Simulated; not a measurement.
# N8Cs2P2, PBE: a self-consistent calculation at fixed positions

Program: an electronic-structure code (development build), plane waves with its own PAW datasets. The cell is a known structure type with other elements put in, then strained and with its atoms displaced. It was generated, and needn't be a real material.

## Input

Lengths are in Å, energies in eV and positions fractional. Keys for the starting density, mixing and convergence are left out.

```yaml
crystal:
  lattice:
    - [6.553165, 0.022408, -0.002711]
    - [0.016551, 4.696937, -0.013507]
    - [-3.152603, -0.03261, 7.707928]
  atoms:
    - { symbol: "N", position: [0.537545, 0.956134, 0.714054] }
    - { symbol: "N", position: [0.439632, 0.480641, 0.290539] }
    - { symbol: Cs, position: [0.114122, 0.795973, 0.815971] }
    - { symbol: Cs, position: [0.885747, 0.286187, 0.205616] }
    - { symbol: "N", position: [0.508374, 0.349899, 0.86059] }
    - { symbol: "N", position: [0.531379, 0.849288, 0.136521] }
    - { symbol: P, position: [0.546548, 0.266902, 0.714453] }
    - { symbol: P, position: [0.443982, 0.765294, 0.32057] }
    - { symbol: "N", position: [0.864464, 0.328837, 0.835157] }
    - { symbol: "N", position: [0.138696, 0.838211, 0.147861] }
    - { symbol: "N", position: [0.211254, 0.252668, 0.588783] }
    - { symbol: "N", position: [0.754134, 0.844132, 0.403975] }
kpoints:
  mp_grid: { grid: [3, 4, 3], shift: [0.0, 0.5, 0.0] }
magnetization:
  spin_polarized: false
scf:
  occupations: { method: methfessel_paxton, width: 0.0622 }
  lower_state_search: "off"
hamiltonian:
  pseudopotentials: { kind: paw }
  xc: pbe
basis:
  ecutwfc: 420
```

## Result

- Free energy: -15897.9674 eV per cell, -1324.8306 eV per atom (its zero depends on the PAW datasets)
- Energy extrapolated to zero smearing: -15897.9668 eV per cell
- Valence electrons: 68
- k-points at the start of the run: 18
- Spin: not polarised

Electrons near each atom are the smooth valence density's integral over a sphere (radii in Å: N 1.02, Cs 1.40, P 1.39). The spheres may overlap, only waves up to 11 Å⁻¹ are summed, and the values aren't ionic charges.

| Atom | Electrons |
|---|---|
| N 1 | 4.89 |
| N 2 | 5.10 |
| Cs 3 | 6.71 |
| Cs 4 | 6.71 |
| N 5 | 5.03 |
| N 6 | 4.38 |
| P 7 | 7.79 |
| P 8 | 6.79 |
| N 9 | 4.39 |
| N 10 | 4.36 |
| N 11 | 4.28 |
| N 12 | 4.36 |

Long-wave Fourier components of the smooth valence density, as its integral over the cell times exp(-iG·r), in electrons:

| h k l | d, Å | Re | Im |
|---|---|---|---|
| 0 0 1 | 7.707 | 3.60 | 0.16 |
| 1 0 0 | 6.064 | -7.60 | 0.38 |
| 1 0 -1 | 5.996 | 1.15 | 0.51 |
| 0 1 0 | 4.697 | 2.52 | -0.46 |
| 1 0 1 | 4.074 | 4.28 | 0.29 |
| 0 1 -1 | 4.021 | -10.5 | -0.53 |
| 1 0 -2 | 4.013 | 11.0 | 0.15 |
| 0 1 1 | 4.000 | 8.12 | 2.14 |
| 0 0 2 | 3.853 | -18.9 | 1.95 |
| 1 1 0 | 3.721 | 4.72 | -1.08 |
| 1 1 -1 | 3.713 | 16.8 | 1.10 |
| 1 -1 0 | 3.706 | -3.68 | 1.67 |
| 1 -1 -1 | 3.682 | -20.5 | -1.86 |
| 2 0 -1 | 3.276 | 0.12 | -2.75 |

This state isn't known to be the ground state.
